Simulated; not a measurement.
# SnTiPt, a composed functional: a self-consistent calculation at fixed positions

Program: an electronic-structure code (development build), plane waves with its own PAW datasets. The cell is strained, with displaced atoms. It was generated, and needn't be a real material.

## Input

Lengths are in Å, energies in eV and positions fractional. Keys for the starting density, mixing and convergence are left out.

```yaml
crystal:
  lattice:
    - [-0.03115, 3.168442, 3.212418]
    - [3.163614, -0.029306, 3.210574]
    - [3.10403, 3.107013, 0.030279]
  atoms:
    - { symbol: Sn, position: [0.500076, 0.494627, 0.516316] }
    - { symbol: Ti, position: [0.001449, 0.974039, 0.028835], spin: 1.0 }
    - { symbol: Pt, position: [0.259844, 0.218054, 0.232753] }
kpoints:
  mp_grid: { grid: [3, 3, 3], shift: [0, 0, 0] }
magnetization:
  spin_polarized: true
scf:
  occupations: { method: fermi_dirac }
hamiltonian:
  pseudopotentials: { kind: paw }
  xc: { preset: r2scan0, exx: 0.152 }
basis:
  ecutwfc: 500
```

## Result

The hybrid ran on the mesh above. Its free energy and density were then corrected to a 5×5×5 mesh, by adding the change that an r2SCAN run showed between the two meshes.

- Free energy: -21079.2599 eV per cell, -7026.4200 eV per atom (its zero depends on the PAW datasets)
- Valence electrons: 44
- k-points at the start of the run: 14
- Spin: collinear, with every site's spin moment under 0.01 μB

Electrons near each atom are the smooth valence density's integral over a sphere (radii in Å: Sn 1.40, Ti 1.40, Pt 1.40). The spheres may overlap, only waves up to 11 Å⁻¹ are summed, and the values aren't ionic charges.

| Atom | Electrons |
|---|---|
| Sn 1 | 12.38 |
| Ti 2 | 10.63 |
| Pt 3 | 17.23 |

Long-wave Fourier components of the smooth valence density, as the integral over the cell of the density times exp(-iG·r), in electrons:

| h k l | d, Å | Re | Im |
|---|---|---|---|
| 1 0 0 | 3.692 | -2.05 | -12.9 |
| 0 1 0 | 3.689 | 1.21 | -11.5 |
| 1 1 1 | 3.643 | -4.36 | 12.7 |
| 0 0 1 | 3.597 | 0.10 | -13.1 |
| 1 1 0 | 3.196 | 4.61 | -0.16 |
| 1 0 1 | 3.151 | 4.38 | -2.82 |
| 0 1 1 | 3.148 | 5.08 | -4.18 |
| 1 -1 0 | 2.260 | 18.9 | -3.15 |
| 2 1 1 | 2.256 | 19.0 | 0.79 |
| 1 2 1 | 2.253 | 18.4 | 3.84 |
| 1 0 -1 | 2.233 | 18.8 | 0.27 |
| 0 1 -1 | 2.232 | 18.6 | 3.36 |
| 1 1 2 | 2.196 | 17.9 | 0.45 |
| 2 1 0 | 1.928 | -0.91 | 6.26 |

This state isn't known to be the ground state.
